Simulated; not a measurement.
# Gd2Cs2Cd2Se6Cu, a composed functional +U: a self-consistent calculation at fixed positions

Program: an electronic-structure code (development build), plane waves with its own PAW datasets. The cell is a crystal's, with a point defect. It was generated, and needn't be a real material.

## Input

Lengths are in Å, energies in eV and positions fractional. Keys for the starting density, mixing and convergence are left out.

```yaml
crystal:
  lattice:
    - [4.413762, 0.073987, -0.063973]
    - [2.069987, -7.967003, -0.076687]
    - [0.166793, -0.062989, -11.686645]
  atoms:
    - { symbol: Gd, position: [0.994872, 0.006207, 0.998417] }
    - { symbol: Gd, position: [0.996552, 0.997553, 0.497688] }
    - { symbol: Cs, position: [0.736201, 0.516126, 0.748552] }
    - { symbol: Cs, position: [0.257098, 0.482559, 0.251735] }
    - { symbol: Cd, position: [0.467798, 0.078975, 0.748981] }
    - { symbol: Cd, position: [0.53659, 0.918092, 0.25158] }
    - { symbol: Se, position: [0.384402, 0.241152, 0.954553] }
    - { symbol: Se, position: [0.62319, 0.760169, 0.45363] }
    - { symbol: Se, position: [0.623033, 0.759165, 0.043762] }
    - { symbol: Se, position: [0.364627, 0.237782, 0.547224] }
    - { symbol: Se, position: [0.071148, 0.875653, 0.744523] }
    - { symbol: Se, position: [0.942192, 0.1231, 0.249236] }
    - { symbol: Cu, position: [0.850773, 0.52803, 0.48076] }
kpoints:
  mp_grid: { grid: [4, 3, 2], shift: [0.0, 0.0, 0.5] }
magnetization:
  spin_polarized: false
scf:
  occupations: { method: fermi_dirac, width: 0.0168 }
hamiltonian:
  pseudopotentials: { kind: paw }
  xc: { exchange: { rpw86: 0.25, pbe: 0.75 }, correlation: pbe }
  hubbard:
    projectors: all-electron-ortho-atomic
    sites: [{ species: Cu, l: d, u_eff: 3.82 }]
total_charge: -1
basis:
  ecutwfc: 420
```

## Result

- Free energy: -86084.9215 eV per cell, -6621.9170 eV per atom (its zero depends on the PAW datasets)
- Energy extrapolated to zero smearing: -86084.9147 eV per cell
- Valence electrons: 210
- k-points at the start of the run: 12
- Spin: not polarised

Electrons near each atom are the smooth valence density's integral over a sphere (radii in Å: Gd 1.40, Cs 1.40, Cd 1.40, Se 1.40, Cu 1.40). The spheres may overlap, only waves up to 11 Å⁻¹ are summed, and the values aren't ionic charges.

| Atom | Electrons |
|---|---|
| Gd 1 | 15.83 |
| Gd 2 | 15.88 |
| Cs 3 | 6.70 |
| Cs 4 | 6.69 |
| Cd 5 | 18.73 |
| Cd 6 | 18.72 |
| Se 7 | 15.05 |
| Se 8 | 15.59 |
| Se 9 | 15.02 |
| Se 10 | 15.04 |
| Se 11 | 15.06 |
| Se 12 | 15.06 |
| Cu 13 | 18.84 |

Eigenvalues of the Hubbard occupation matrices (for one spin):

- Cu 13 3d: 0.96 0.99 0.99 1.00 1.00

Long-wave Fourier components of the smooth valence density, as its integral over the cell times exp(-iG·r), in electrons:

| h k l | d, Å | Re | Im |
|---|---|---|---|
| 0 0 1 | 11.682 | -19.2 | -2.08 |
| 0 1 0 | 8.000 | 58.0 | 3.11 |
| 0 1 1 | 6.637 | 29.1 | -2.15 |
| 0 1 -1 | 6.565 | 4.07 | -6.51 |
| 0 0 2 | 5.841 | 18.8 | 4.06 |
| 0 1 2 | 4.744 | -23.8 | -1.60 |
| 0 1 -2 | 4.691 | -22.1 | 6.56 |
| 1 0 0 | 4.290 | -8.91 | 13.2 |
| 1 1 0 | 4.215 | -31.2 | -12.1 |
| 1 0 1 | 4.060 | 8.45 | -13.6 |
| 1 1 1 | 4.005 | -7.31 | 13.3 |
| 0 2 0 | 4.000 | 16.3 | -6.12 |
| 1 0 -1 | 3.994 | -30.1 | -9.53 |
| 1 1 -1 | 3.926 | 32.4 | 9.81 |

This state isn't known to be the ground state.
